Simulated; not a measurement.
# B8Ag4, r2SCAN: a self-consistent calculation at fixed positions

Program: an electronic-structure code (development build), plane waves with its own PAW datasets. The cell is a slab in vacuum. It was generated, and needn't be a real material.

## Input

Lengths are in Å, energies in eV and positions fractional. Keys for the starting density, mixing and convergence are left out.

```yaml
crystal:
  lattice:
    - [3.086366, 0.0, 0.0]
    - [-1.555852, -2.61932, 0.0]
    - [0.0, 0.0, 28.57478881]
  atoms:
    - { symbol: B, position: [0.687616, 0.334318, 0.35861434] }
    - { symbol: B, position: [0.630773, 0.27875, 0.47001204] }
    - { symbol: B, position: [0.582239, 0.247255, 0.58528524] }
    - { symbol: B, position: [0.544757, 0.210212, 0.70253499] }
    - { symbol: B, position: [0.333935, 0.671799, 0.35989442] }
    - { symbol: B, position: [0.239435, 0.600453, 0.4706609] }
    - { symbol: B, position: [0.243611, 0.553875, 0.59134093] }
    - { symbol: B, position: [0.170101, 0.534371, 0.69838795] }
    - { symbol: Ag, position: [0.99871, 0.010597, 0.29746502] }
    - { symbol: Ag, position: [0.944419, 0.972244, 0.41480909] }
    - { symbol: Ag, position: [0.911658, 0.914622, 0.53279232] }
    - { symbol: Ag, position: [0.967206, 0.978296, 0.64551242] }
kpoints:
  mp_grid: { grid: [7, 7, 1], shift: [0.5, 0.5, 0.0] }
magnetization:
  spin_polarized: false
scf:
  occupations: { method: fermi_dirac }
  lower_state_search: "off"
hamiltonian:
  pseudopotentials: { kind: paw }
  xc: r2scan
efield:
  axis: 3
  dipole_correction: true
basis:
  ecutwfc: 500
```

## Result

- Free energy: -31657.3799 eV per cell, -2638.1150 eV per atom (its zero depends on the PAW datasets)
- Energy extrapolated to zero smearing: -31657.3297 eV per cell
- Valence electrons: 100
- k-points at the start of the run: 25
- Spin: not polarised

Electrons near each atom are the smooth valence density's integral over a sphere (radii in Å: B 1.15, Ag 1.40). The spheres may overlap, only waves up to 11 Å⁻¹ are summed, and the values aren't ionic charges.

| Atom | Electrons |
|---|---|
| B 1 | 3.32 |
| B 2 | 3.35 |
| B 3 | 3.36 |
| B 4 | 3.10 |
| B 5 | 3.32 |
| B 6 | 3.35 |
| B 7 | 3.39 |
| B 8 | 3.23 |
| Ag 9 | 18.09 |
| Ag 10 | 18.65 |
| Ag 11 | 18.48 |
| Ag 12 | 18.67 |

Long-wave Fourier components of the smooth valence density, as its integral over the cell times exp(-iG·r), in electrons:

| h k l | d, Å | Re | Im |
|---|---|---|---|
| 0 0 1 | 28.575 | -68.3 | -5.78 |
| 0 0 2 | 14.287 | 7.95 | 0.59 |
| 0 0 3 | 9.525 | 21.9 | 7.41 |
| 0 0 4 | 7.144 | -8.75 | -3.49 |
| 0 0 5 | 5.715 | -9.84 | -8.41 |
| 0 0 6 | 4.763 | 5.29 | 7.70 |
| 0 0 7 | 4.082 | 9.71 | 13.7 |
| 0 0 8 | 3.572 | -11.0 | -36.8 |
| 0 0 9 | 3.175 | 0.07 | 37.4 |
| 0 0 10 | 2.857 | 3.52 | -16.1 |
| 1 -1 0 | 2.665 | 40.5 | 3.91 |
| 1 0 0 | 2.654 | 40.1 | 11.0 |
| 1 -1 1 | 2.653 | -26.5 | -8.48 |
| 1 -1 -1 | 2.653 | -28.9 | 3.04 |

This state isn't known to be the ground state.
